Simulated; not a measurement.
# F12CaPbNaRhRb2, PBE: a self-consistent calculation at fixed positions

Program: an electronic-structure code (development build), plane waves with its own PAW datasets. The cell is a stack of two films. It was generated, and needn't be a real material.

## Input

Lengths are in Å, energies in eV and positions fractional. Keys for the starting density, mixing and convergence are left out.

```yaml
crystal:
  lattice:
    - [6.023464, -0.033043, -0.060225]
    - [3.040348, -5.212023, -0.026274]
    - [-0.108153, -0.007961, 10.687717]
  atoms:
    - { symbol: F, position: [0.939913, 0.69787, 0.390773] }
    - { symbol: F, position: [0.70265, 0.108534, 0.176054] }
    - { symbol: F, position: [0.227788, 0.104007, 0.163779] }
    - { symbol: F, position: [0.419018, 0.701967, 0.389306] }
    - { symbol: F, position: [0.244799, 0.533518, 0.162713] }
    - { symbol: F, position: [0.902074, 0.231277, 0.371486] }
    - { symbol: Ca, position: [0.026707, 0.906328, 0.265065] }
    - { symbol: Pb, position: [0.430354, 0.21486, 0.056346] }
    - { symbol: Na, position: [0.83919, 0.399761, 0.564634] }
    - { symbol: Rh, position: [0.507343, 0.040846, 0.803007] }
    - { symbol: Rb, position: [0.817748, 0.3451, 0.90831] }
    - { symbol: Rb, position: [0.149484, 0.774723, 0.675832] }
    - { symbol: F, position: [0.819335, 0.926401, 0.885219] }
    - { symbol: F, position: [0.303409, 0.418223, 0.905726] }
    - { symbol: F, position: [0.213614, 0.183712, 0.68907] }
    - { symbol: F, position: [0.681505, 0.742113, 0.686408] }
    - { symbol: F, position: [0.681674, 0.201238, 0.699575] }
    - { symbol: F, position: [0.345035, 0.920439, 0.894878] }
kpoints:
  mp_grid: { grid: [4, 4, 2], shift: [0.5, 0.0, 0.5] }
magnetization:
  spin_polarized: false
scf:
  occupations: { method: fermi_dirac }
  lower_state_search: "off"
hamiltonian:
  pseudopotentials: { kind: paw }
  xc: pbe
basis:
  ecutwfc: 420
```

## Result

- Free energy: -37850.4698 eV per cell, -2102.8039 eV per atom (its zero depends on the PAW datasets)
- Energy extrapolated to zero smearing: -37850.2879 eV per cell
- Valence electrons: 152
- k-points at the start of the run: 16
- Spin: not polarised

Electrons near each atom are the smooth valence density's integral over a sphere (radii in Å: F 0.96, Ca 1.40, Pb 1.40, Na 1.40, Rh 1.40, Rb 1.40). The spheres may overlap, only waves up to 11 Å⁻¹ are summed, and the values aren't ionic charges.

| Atom | Electrons |
|---|---|
| F 1 | 6.60 |
| F 2 | 6.83 |
| F 3 | 6.69 |
| F 4 | 6.51 |
| F 5 | 6.73 |
| F 6 | 6.64 |
| Ca 7 | 9.02 |
| Pb 8 | 12.65 |
| Na 9 | 8.29 |
| Rh 10 | 17.05 |
| Rb 11 | 7.49 |
| Rb 12 | 7.47 |
| F 13 | 6.77 |
| F 14 | 6.75 |
| F 15 | 6.72 |
| F 16 | 6.67 |
| F 17 | 6.69 |
| F 18 | 6.79 |

Long-wave Fourier components of the smooth valence density, as its integral over the cell times exp(-iG·r), in electrons:

| h k l | d, Å | Re | Im |
|---|---|---|---|
| 0 0 1 | 10.686 | 15.3 | 16.7 |
| 0 0 2 | 5.343 | -24.1 | 6.99 |
| 1 1 0 | 5.236 | -5.90 | 11.8 |
| 0 1 0 | 5.195 | 24.2 | -16.9 |
| 1 0 0 | 5.186 | -7.39 | -1.79 |
| 1 1 -1 | 4.733 | -19.6 | 42.5 |
| 1 0 -1 | 4.699 | -12.4 | 3.99 |
| 0 1 1 | 4.675 | 18.7 | -9.66 |
| 1 1 1 | 4.671 | -6.81 | 1.83 |
| 0 1 -1 | 4.669 | 11.2 | -27.0 |
| 1 0 1 | 4.632 | -32.5 | -34.3 |
| 1 1 -2 | 3.771 | -4.17 | -11.7 |
| 1 0 -2 | 3.755 | 7.76 | 0.46 |
| 0 1 2 | 3.728 | -40.0 | -0.12 |

This state isn't known to be the ground state.
